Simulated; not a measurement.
# O6ZnV2, PBE +U: a self-consistent calculation at fixed positions

Program: an electronic-structure code (development build), plane waves with its own PAW datasets. The cell matches entry 1534159 of the Crystallography Open Database, at 1.032 times its volume per atom.

## Input

Lengths are in Å, energies in eV and positions fractional. Keys for the starting density, mixing and convergence are left out.

```yaml
crystal:
  lattice:
    - [4.66960176, 1.7815425, 0.0]
    - [4.66960176, -1.7815425, 0.0]
    - [2.44011702, 0.0, -6.17876935]
  atoms:
    - { symbol: O, position: [0.995, 0.945, 0.716] }
    - { symbol: O, position: [0.055, 0.005, 0.284] }
    - { symbol: O, position: [0.703, 0.681, 0.432] }
    - { symbol: O, position: [0.319, 0.297, 0.568] }
    - { symbol: O, position: [0.703, 0.601, 0.891] }
    - { symbol: O, position: [0.399, 0.297, 0.109] }
    - { symbol: Zn, position: [0.0, 0.0, 0.0] }
    - { symbol: V, position: [0.826, 0.792, 0.653] }
    - { symbol: V, position: [0.208, 0.174, 0.347] }
kpoints:
  mp_grid: { grid: [6, 6, 3], shift: [0.0, 0.0, 0.5] }
magnetization:
  spin_polarized: true
scf:
  occupations: { method: fermi_dirac, width: 0.0672 }
hamiltonian:
  pseudopotentials: { kind: paw }
  xc: pbe
  hubbard:
    projectors: all-electron-ortho-atomic
    sites: [{ species: V, l: d, u_eff: 4.19 }]
basis:
  ecutwfc: 420
```

## Result

- Free energy: -12543.4167 eV per cell, -1393.7130 eV per atom (its zero depends on the PAW datasets)
- Energy extrapolated to zero smearing: -12543.4167 eV per cell
- Valence electrons: 74
- k-points at the start of the run: 34
- Spin: collinear, with every site's spin moment under 0.01 μB

Electrons near each atom are the smooth valence density's integral over a sphere (radii in Å: O 0.95, Zn 1.40, V 1.40). The spheres may overlap, only waves up to 11 Å⁻¹ are summed, and the values aren't ionic charges.

| Atom | Electrons |
|---|---|
| O 1 | 5.70 |
| O 2 | 5.70 |
| O 3 | 5.78 |
| O 4 | 5.78 |
| O 5 | 5.67 |
| O 6 | 5.67 |
| Zn 7 | 11.38 |
| V 8 | 13.96 |
| V 9 | 13.96 |

Long-wave Fourier components of the smooth valence density, as the integral over the cell of the density times exp(-iG·r), in electrons:

| h k l | d, Å | Re | Im |
|---|---|---|---|
| 0 0 1 | 6.179 | -6.07 | 0.00 |
| 1 1 1 | 4.392 | 9.04 | 0.00 |
| 1 1 0 | 4.343 | -6.46 | 0.00 |
| 0 1 0 | 3.296 | 15.5 | 0.16 |
| 1 0 0 | 3.296 | 15.5 | -0.16 |
| 1 1 2 | 3.115 | 24.8 | 0.00 |
| 0 1 1 | 3.093 | -12.8 | -4.61 |
| 1 0 1 | 3.093 | -12.8 | 4.61 |
| 0 0 2 | 3.089 | 2.20 | 0.00 |
| 1 1 -1 | 3.063 | 26.8 | 0.00 |
| 0 1 -1 | 2.753 | 16.4 | 1.07 |
| 1 0 -1 | 2.753 | 16.4 | -1.07 |
| 0 1 2 | 2.429 | -2.14 | -2.54 |
| 1 0 2 | 2.429 | -2.14 | 2.54 |

This state isn't known to be the ground state.
